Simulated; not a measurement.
# Ni2S2Tl, PBE +U with spin-orbit coupling: a self-consistent calculation at fixed positions

Program: an electronic-structure code (development build), plane waves with its own PAW datasets. The cell is a known structure type with other elements put in, at an estimated volume. It was generated, and needn't be a real material.

## Input

Lengths are in Å, energies in eV and positions fractional. Keys for the starting density, mixing and convergence are left out.

```yaml
crystal:
  lattice:
    - [0.0, 3.741057, 0.0]
    - [3.741057, 0.0, 0.0]
    - [1.870529, 1.870529, -6.488306]
  atoms:
    - { symbol: Ni, position: [0.75, 0.25, 0.5], spin: 2, spin_axis: [-0.85547, -0.10048, -0.50801] }
    - { symbol: Ni, position: [0.25, 0.75, 0.5], spin: 2, spin_axis: [-0.85547, -0.10048, -0.50801] }
    - { symbol: S, position: [0.36, 0.36, 0.28] }
    - { symbol: S, position: [0.64, 0.64, 0.72] }
    - { symbol: Tl, position: [0.0, 0.0, 0.0] }
kpoints:
  mp_grid: { grid: [5, 5, 3], shift: [0.5, 0.5, 0.5] }
magnetization:
  noncollinear: true
  spin_orbit: true
scf:
  occupations: { method: gaussian, width: 0.2464 }
hamiltonian:
  pseudopotentials: { kind: paw_fr }
  xc: pbe
  hubbard:
    projectors: all-electron-ortho-atomic
    sites: [{ species: Ni, l: d, u_eff: 6.82 }]
basis:
  ecutwfc: 420
```

## Result

- Free energy: -24960.8857 eV per cell, -4992.1771 eV per atom (its zero depends on the PAW datasets)
- Energy extrapolated to zero smearing: -24960.8507 eV per cell
- Valence electrons: 61
- k-points at the start of the run: 38
- Spin: spinor wavefunctions
- Total spin moment of the cell: about (0.0, 0.0, -0.3) μB

Electrons near each atom are the smooth valence density's integral over a sphere (radii in Å: Ni 1.38, S 1.32, Tl 1.40). The spheres may overlap, only waves up to 11 Å⁻¹ are summed, and the values aren't ionic charges. The spin moments are the program's own, under a smooth weight round each atom that overlaps its neighbours', so an atom can show some of a neighbour's spin and they needn't add up to the total.

| Atom | Electrons | Spin moment (x, y, z), μB |
|---|---|---|
| Ni 1 | 17.74 | 0.00, -0.01, -0.14 |
| Ni 2 | 17.74 | 0.00, -0.01, -0.14 |
| S 3 | 5.40 | 0.00, 0.00, 0.01 |
| S 4 | 5.40 | 0.00, 0.00, 0.01 |
| Tl 5 | 11.24 | 0.00, 0.00, 0.00 |

Eigenvalues of the Hubbard occupation matrices (spin and orbital together):

- Ni 1 3d: 0.07 0.93 0.95 0.96 0.97 0.97 0.98 0.98 0.98 0.98
- Ni 2 3d: 0.07 0.93 0.95 0.96 0.97 0.97 0.98 0.98 0.98 0.98

Long-wave Fourier components of the smooth valence density, as its integral over the cell times exp(-iG·r), in electrons:

| h k l | d, Å | Re | Im |
|---|---|---|---|
| 0 0 1 | 6.488 | -24.4 | 0.00 |
| 0 1 1 | 3.595 | 3.81 | 0.00 |
| 1 0 1 | 3.595 | 3.82 | 0.00 |
| 0 1 0 | 3.595 | 3.81 | 0.00 |
| 1 0 0 | 3.595 | 3.82 | 0.00 |
| 0 0 2 | 3.244 | 30.1 | 0.00 |
| 0 1 2 | 2.830 | 10.6 | 0.00 |
| 1 0 2 | 2.830 | 10.5 | 0.00 |
| 0 1 -1 | 2.830 | 10.6 | 0.00 |
| 1 0 -1 | 2.830 | 10.5 | 0.00 |
| 1 -1 0 | 2.645 | -15.5 | 0.00 |
| 1 1 1 | 2.645 | -15.5 | 0.00 |
| 1 1 2 | 2.450 | 29.2 | 0.00 |
| 1 -1 1 | 2.450 | 29.2 | 0.00 |

This state isn't known to be the ground state.
